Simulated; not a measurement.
# Br6Ir2, PBE: a self-consistent calculation at fixed positions

Program: an electronic-structure code (development build), plane waves with its own PAW datasets. The cell is a known structure type with other elements put in, at an estimated volume. It was generated, and needn't be a real material.

## Input

Lengths are in Å, energies in eV and positions fractional. Keys for the starting density, mixing and convergence are left out.

```yaml
crystal:
  lattice:
    - [5.932604, 0.0, 0.0]
    - [0.0, 5.932604, 0.0]
    - [0.0, 0.0, 5.932604]
  atoms:
    - { symbol: Br, position: [0.25, 0.0, 0.5] }
    - { symbol: Br, position: [0.5, 0.75, 0.0] }
    - { symbol: Br, position: [0.75, 0.0, 0.5] }
    - { symbol: Br, position: [0.5, 0.25, 0.0] }
    - { symbol: Br, position: [0.0, 0.5, 0.75] }
    - { symbol: Br, position: [0.0, 0.5, 0.25] }
    - { symbol: Ir, position: [0.0, 0.0, 0.0] }
    - { symbol: Ir, position: [0.5, 0.5, 0.5] }
kpoints:
  mp_grid: { grid: [3, 3, 3], shift: [0.5, 0.5, 0.5] }
magnetization:
  spin_polarized: false
scf:
  occupations: { method: gaussian, width: 0.0155 }
  lower_state_search: "off"
hamiltonian:
  pseudopotentials: { kind: paw }
  xc: pbe
basis:
  ecutwfc: 420
```

## Result

- Free energy: -40558.4044 eV per cell, -5069.8005 eV per atom (its zero depends on the PAW datasets)
- Energy extrapolated to zero smearing: -40558.4004 eV per cell
- Valence electrons: 76
- k-points at the start of the run: 4
- Spin: not polarised

Electrons near each atom are the smooth valence density's integral over a sphere (radii in Å: Br 1.40, Ir 1.40). The spheres may overlap, only waves up to 11 Å⁻¹ are summed, and the values aren't ionic charges.

| Atom | Electrons |
|---|---|
| Br 1 | 5.85 |
| Br 2 | 5.85 |
| Br 3 | 5.85 |
| Br 4 | 5.85 |
| Br 5 | 5.85 |
| Br 6 | 5.85 |
| Ir 7 | 15.22 |
| Ir 8 | 15.22 |

Long-wave Fourier components of the smooth valence density, as the integral over the cell of the density times exp(-iG·r), in electrons:

| h k l | d, Å | Re | Im |
|---|---|---|---|
| 0 1 1 | 4.195 | 16.5 | 0.00 |
| 0 1 -1 | 4.195 | 16.5 | 0.00 |
| 1 0 1 | 4.195 | 16.5 | 0.00 |
| 1 0 -1 | 4.195 | 16.5 | 0.00 |
| 1 1 0 | 4.195 | 16.5 | 0.00 |
| 1 -1 0 | 4.195 | 16.5 | 0.00 |
| 0 0 2 | 2.966 | 24.7 | 0.00 |
| 0 2 0 | 2.966 | 24.7 | 0.00 |
| 2 0 0 | 2.966 | 24.7 | 0.00 |
| 0 1 2 | 2.653 | 8.60 | 0.00 |
| 0 1 -2 | 2.653 | 8.60 | 0.00 |
| 0 2 1 | 2.653 | -8.60 | 0.00 |
| 0 2 -1 | 2.653 | -8.60 | 0.00 |
| 1 0 2 | 2.653 | -8.60 | 0.00 |

This state isn't known to be the ground state.
